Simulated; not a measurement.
# S2BrFe2, PBE: a self-consistent calculation at fixed positions

Program: an electronic-structure code (development build), plane waves with its own PAW datasets. The cell is a known structure type with other elements put in, at an estimated volume. It was generated, and needn't be a real material.

## Input

Lengths are in Å, energies in eV and positions fractional. Keys for the starting density, mixing and convergence are left out.

```yaml
crystal:
  lattice:
    - [0.0, 3.69683713, 0.0]
    - [3.69683713, 0.0, 0.0]
    - [1.84841856, 1.84841856, -6.25517375]
  atoms:
    - { symbol: S, position: [0.36, 0.36, 0.28] }
    - { symbol: S, position: [0.64, 0.64, 0.72] }
    - { symbol: Br, position: [0.0, 0.0, 0.0] }
    - { symbol: Fe, position: [0.75, 0.25, 0.5], spin: 4, spin_axis: [-0.06847, 0.24767, 0.96642] }
    - { symbol: Fe, position: [0.25, 0.75, 0.5], spin: 4, spin_axis: [0.59728, 0.7214, -0.35049] }
kpoints:
  mp_grid: { grid: [5, 5, 3], shift: [0.5, 0.5, 0.5] }
magnetization:
  noncollinear: true
  spin_orbit: false
scf:
  occupations: { method: fermi_dirac }
hamiltonian:
  pseudopotentials: { kind: paw }
  xc: pbe
basis:
  ecutwfc: 420
```

## Result

- Free energy: -13549.1374 eV per cell, -2709.8275 eV per atom (its zero depends on the PAW datasets)
- Energy extrapolated to zero smearing: -13549.0461 eV per cell
- Valence electrons: 51
- k-points at the start of the run: 24
- Spin: spinor wavefunctions
- Total spin moment of the cell: about (0.0, 0.0, 0.0) μB

Electrons near each atom are the smooth valence density's integral over a sphere (radii in Å: S 1.32, Br 1.40, Fe 1.40). The spheres may overlap, only waves up to 11 Å⁻¹ are summed, and the values aren't ionic charges. The spin moments are the program's own, under a smooth weight round each atom that overlaps its neighbours', so an atom can show some of a neighbour's spin and they needn't add up to the total.

| Atom | Electrons | Spin moment (x, y, z), μB |
|---|---|---|
| S 1 | 5.42 | 0.00, 0.00, 0.00 |
| S 2 | 5.42 | 0.00, 0.00, 0.00 |
| Br 3 | 5.99 | 0.00, 0.00, 0.00 |
| Fe 4 | 15.93 | -0.89, -0.64, 1.77 |
| Fe 5 | 15.93 | 0.89, 0.64, -1.77 |

Long-wave Fourier components of the smooth valence density, as its integral over the cell times exp(-iG·r), in electrons:

| h k l | d, Å | Re | Im |
|---|---|---|---|
| 0 0 1 | 6.255 | -25.2 | 0.00 |
| 0 1 0 | 3.545 | -0.40 | 0.00 |
| 1 0 0 | 3.545 | -0.40 | 0.00 |
| 0 1 1 | 3.545 | -0.40 | 0.00 |
| 1 0 1 | 3.545 | -0.40 | 0.00 |
| 0 0 2 | 3.128 | 21.4 | 0.00 |
| 0 1 2 | 2.766 | 6.33 | 0.00 |
| 1 0 2 | 2.766 | 6.33 | 0.00 |
| 0 1 -1 | 2.766 | 6.33 | 0.00 |
| 1 0 -1 | 2.766 | 6.33 | 0.00 |
| 1 1 1 | 2.614 | -14.9 | 0.00 |
| 1 -1 0 | 2.614 | -14.9 | 0.00 |
| 1 1 0 | 2.412 | 20.7 | 0.00 |
| 1 1 2 | 2.412 | 20.7 | 0.00 |

This state isn't known to be the ground state.
